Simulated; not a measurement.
# Ge2EuPd2, PBE: a self-consistent calculation at fixed positions

Program: an electronic-structure code (development build), plane waves with its own PAW datasets. The cell is a known structure type with other elements put in, then strained and with its atoms displaced. It was generated, and needn't be a real material.

## Input

Lengths are in Å, energies in eV and positions fractional. Keys for the starting density, mixing and convergence are left out.

```yaml
crystal:
  lattice:
    - [-0.006586, 4.320057, -0.005942]
    - [4.296561, -0.006586, 0.007284]
    - [2.136173, 2.163926, -5.176499]
  atoms:
    - { symbol: Ge, position: [0.381566, 0.391199, 0.24874] }
    - { symbol: Ge, position: [0.575022, 0.649511, 0.726055] }
    - { symbol: Eu, position: [0.95919, 0.00586, 0.023399] }
    - { symbol: Pd, position: [0.766267, 0.306287, 0.496395] }
    - { symbol: Pd, position: [0.250897, 0.708317, 0.513807] }
kpoints:
  mp_grid: { grid: [5, 5, 4], shift: [0.0, 0.0, 0.0] }
magnetization:
  spin_polarized: false
scf:
  occupations: { method: fermi_dirac }
  lower_state_search: "off"
hamiltonian:
  pseudopotentials: { kind: paw }
  xc: pbe
basis:
  ecutwfc: 420
```

## Result

- Free energy: -31298.4295 eV per cell, -6259.6859 eV per atom (its zero depends on the PAW datasets)
- Energy extrapolated to zero smearing: -31297.9723 eV per cell
- Valence electrons: 81
- k-points at the start of the run: 51
- Spin: not polarised

Electrons near each atom are the smooth valence density's integral over a sphere (radii in Å: Ge 1.40, Eu 1.40, Pd 1.40). The spheres may overlap, only waves up to 11 Å⁻¹ are summed, and the values aren't ionic charges.

| Atom | Electrons |
|---|---|
| Ge 1 | 13.18 |
| Ge 2 | 13.43 |
| Eu 3 | 14.68 |
| Pd 4 | 17.54 |
| Pd 5 | 17.63 |

Long-wave Fourier components of the smooth valence density, as its integral over the cell times exp(-iG·r), in electrons:

| h k l | d, Å | Re | Im |
|---|---|---|---|
| 0 0 1 | 5.177 | -19.1 | -1.15 |
| 1 0 1 | 3.991 | 0.91 | -1.12 |
| 1 0 0 | 3.983 | -5.25 | 0.47 |
| 0 1 0 | 3.973 | -11.8 | 1.88 |
| 0 1 1 | 3.964 | 3.66 | -1.97 |
| 1 -1 0 | 3.051 | 4.91 | 8.01 |
| 1 1 1 | 3.042 | 6.27 | 5.37 |
| 1 0 2 | 2.700 | 22.9 | 4.54 |
| 0 1 -1 | 2.695 | 29.8 | -2.03 |
| 1 0 -1 | 2.693 | 17.1 | 4.10 |
| 0 1 2 | 2.686 | 18.2 | -1.91 |
| 1 -1 1 | 2.634 | 23.5 | -1.23 |
| 1 -1 -1 | 2.623 | 30.2 | 4.48 |
| 1 1 0 | 2.623 | 30.1 | -0.12 |

This state isn't known to be the ground state.
